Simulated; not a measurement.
# Sm2Cl4, PBE +U: a self-consistent calculation at fixed positions

Program: an electronic-structure code (development build), plane waves with its own PAW datasets. The cell is a known structure type with other elements put in, at an estimated volume. It was generated, and needn't be a real material.

## Input

Lengths are in Å, energies in eV and positions fractional. Keys for the starting density, mixing and convergence are left out.

```yaml
crystal:
  lattice:
    - [3.42781807, 3.42781807, 0.0]
    - [-3.42781807, 3.42781807, 0.0]
    - [0.0, 0.0, 6.85563614]
  atoms:
    - { symbol: Sm, position: [0.0, 0.0, 0.0], spin: 6.0 }
    - { symbol: Sm, position: [0.5, 0.5, 0.5], spin: 6.0 }
    - { symbol: Cl, position: [0.5, 0.0, 0.25] }
    - { symbol: Cl, position: [0.0, 0.5, 0.75] }
    - { symbol: Cl, position: [0.5, 0.0, 0.75] }
    - { symbol: Cl, position: [0.0, 0.5, 0.25] }
kpoints:
  mp_grid: { grid: [4, 4, 3], shift: [0.5, 0.5, 0.5] }
magnetization:
  spin_polarized: true
scf:
  occupations: { method: fermi_dirac, width: 0.0137 }
hamiltonian:
  pseudopotentials: { kind: paw }
  xc: pbe
  hubbard:
    projectors: all-electron-ortho-atomic
    sites: [{ species: Sm, l: f, u_eff: 2.29 }]
basis:
  ecutwfc: 420
```

## Result

- Free energy: -20820.8323 eV per cell, -3470.1387 eV per atom (its zero depends on the PAW datasets)
- Energy extrapolated to zero smearing: -20820.8323 eV per cell
- Valence electrons: 60
- k-points at the start of the run: 6
- Spin: collinear
- Total spin moment of the cell: about 12.0 μB

Electrons near each atom are the smooth valence density's integral over a sphere (radii in Å: Sm 1.40, Cl 1.28). The spheres may overlap, only waves up to 11 Å⁻¹ are summed, and the values aren't ionic charges. The spin moments are the program's own, from other spheres that don't overlap.

| Atom | Electrons | Spin moment, μB |
|---|---|---|
| Sm 1 | 13.77 | 5.86 |
| Sm 2 | 13.77 | 5.86 |
| Cl 3 | 6.28 | -0.01 |
| Cl 4 | 6.28 | -0.01 |
| Cl 5 | 6.28 | -0.01 |
| Cl 6 | 6.28 | -0.01 |

Long-wave Fourier components of the smooth valence density, as the integral over the cell of the density times exp(-iG·r), in electrons:

| h k l | d, Å | Re | Im |
|---|---|---|---|
| 0 1 1 | 3.958 | 21.9 | 0.00 |
| 0 1 -1 | 3.958 | 21.9 | 0.00 |
| 1 0 1 | 3.958 | 21.9 | 0.00 |
| 1 0 -1 | 3.958 | 21.9 | 0.00 |
| 0 0 2 | 3.428 | 3.02 | 0.00 |
| 1 1 0 | 3.428 | 3.02 | 0.00 |
| 1 -1 0 | 3.428 | 3.02 | 0.00 |
| 0 2 0 | 2.424 | 23.8 | 0.00 |
| 1 1 2 | 2.424 | 23.8 | 0.00 |
| 1 1 -2 | 2.424 | 23.8 | 0.00 |
| 1 -1 2 | 2.424 | 23.8 | 0.00 |
| 1 -1 -2 | 2.424 | 23.8 | 0.00 |
| 2 0 0 | 2.424 | 23.8 | 0.00 |
| 0 1 3 | 2.067 | 11.2 | 0.00 |

This state isn't known to be the ground state. An open f shell has many self-consistent states, and a run often ends in a higher one.
